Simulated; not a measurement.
# Zn2Pt2C12N12, PBEsol: a self-consistent calculation at fixed positions

Program: an electronic-structure code (development build), plane waves with its own PAW datasets. The cell is disordered. It was generated, and needn't be a real material.

## Input

Lengths are in Å, energies in eV and positions fractional. Keys for the starting density, mixing and convergence are left out.

```yaml
crystal:
  lattice:
    - [8.696327, 0.342501, 0.140856]
    - [0.084871, 8.265344, 0.910385]
    - [0.24588, 0.393569, 9.24482]
  atoms:
    - { symbol: Zn, position: [0.45734, 0.104094, 0.705347] }
    - { symbol: Zn, position: [0.850359, 0.218615, 0.019606] }
    - { symbol: Pt, position: [0.684137, 0.621656, 0.346047] }
    - { symbol: Pt, position: [0.910533, 0.223087, 0.404449] }
    - { symbol: C, position: [0.392123, 0.244876, 0.375067] }
    - { symbol: C, position: [0.495656, 0.830493, 0.08117] }
    - { symbol: C, position: [0.103281, 0.467051, 0.059366] }
    - { symbol: C, position: [0.190774, 0.761065, 0.138389] }
    - { symbol: C, position: [0.0266, 0.318489, 0.710527] }
    - { symbol: C, position: [0.433827, 0.75502, 0.581933] }
    - { symbol: C, position: [0.712199, 0.907271, 0.542241] }
    - { symbol: C, position: [0.360495, 0.447015, 0.877866] }
    - { symbol: C, position: [0.314072, 0.778772, 0.859427] }
    - { symbol: C, position: [0.031894, 0.851029, 0.747324] }
    - { symbol: C, position: [0.80328, 0.844945, 0.993664] }
    - { symbol: C, position: [0.554796, 0.423614, 0.105426] }
    - { symbol: "N", position: [0.610447, 0.671003, 0.84514] }
    - { symbol: "N", position: [0.20662, 0.997251, 0.516761] }
    - { symbol: "N", position: [0.902451, 0.564446, 0.844986] }
    - { symbol: "N", position: [0.436333, 0.153828, 0.033583] }
    - { symbol: "N", position: [0.155668, 0.068338, 0.897147] }
    - { symbol: "N", position: [0.170917, 0.488602, 0.336736] }
    - { symbol: "N", position: [0.591879, 0.445906, 0.670256] }
    - { symbol: "N", position: [0.292326, 0.456349, 0.596745] }
    - { symbol: "N", position: [0.078855, 0.715512, 0.499983] }
    - { symbol: "N", position: [0.169564, 0.091815, 0.181792] }
    - { symbol: "N", position: [0.941058, 0.889413, 0.268187] }
    - { symbol: "N", position: [0.810261, 0.08718, 0.734994] }
kpoints:
  mp_grid: { grid: [2, 3, 2], shift: [0.5, 0.5, 0.5] }
magnetization:
  spin_polarized: false
scf:
  occupations: { method: fermi_dirac, width: 0.0119 }
  lower_state_search: "off"
hamiltonian:
  pseudopotentials: { kind: paw }
  xc: pbesol
basis:
  ecutwfc: 420
```

## Result

- Free energy: -38671.5749 eV per cell, -1381.1277 eV per atom (its zero depends on the PAW datasets)
- Energy extrapolated to zero smearing: -38671.5669 eV per cell
- Valence electrons: 168
- k-points at the start of the run: 6
- Spin: not polarised

Electrons near each atom are the smooth valence density's integral over a sphere (radii in Å: Zn 1.40, Pt 1.40, C 1.06, N 1.02). The spheres may overlap, only waves up to 11 Å⁻¹ are summed, and the values aren't ionic charges.

| Atom | Electrons |
|---|---|
| Zn 1 | 10.51 |
| Zn 2 | 10.53 |
| Pt 3 | 16.31 |
| Pt 4 | 16.29 |
| C 5 | 2.73 |
| C 6 | 2.77 |
| C 7 | 2.76 |
| C 8 | 2.74 |
| C 9 | 2.73 |
| C 10 | 2.74 |
| C 11 | 2.76 |
| C 12 | 2.75 |
| C 13 | 2.79 |
| C 14 | 2.73 |
| C 15 | 2.75 |
| C 16 | 2.77 |
| N 17 | 3.99 |
| N 18 | 4.00 |
| N 19 | 4.01 |
| N 20 | 4.01 |
| N 21 | 4.01 |
| N 22 | 3.99 |
| N 23 | 3.99 |
| N 24 | 3.99 |
| N 25 | 3.94 |
| N 26 | 3.97 |
| N 27 | 3.99 |
| N 28 | 4.04 |

Long-wave Fourier components of the smooth valence density, as its integral over the cell times exp(-iG·r), in electrons:

| h k l | d, Å | Re | Im |
|---|---|---|---|
| 0 0 1 | 9.143 | -8.51 | -0.43 |
| 1 0 0 | 8.687 | 7.45 | 10.6 |
| 0 1 0 | 8.211 | 2.23 | -11.6 |
| 0 1 1 | 6.623 | 7.14 | 7.22 |
| 1 0 1 | 6.418 | 7.62 | -17.7 |
| 1 0 -1 | 6.184 | -12.6 | 11.9 |
| 1 1 0 | 6.106 | 7.60 | -19.8 |
| 1 -1 0 | 5.838 | 8.79 | 4.91 |
| 0 1 -1 | 5.699 | 2.86 | -11.4 |
| 1 1 1 | 5.434 | -12.6 | -1.81 |
| 1 -1 -1 | 5.113 | -11.2 | 9.04 |
| 1 1 -1 | 4.783 | 13.8 | 7.76 |
| 1 -1 1 | 4.748 | -0.50 | -13.7 |
| 0 0 2 | 4.571 | 2.72 | 14.6 |

This state isn't known to be the ground state.
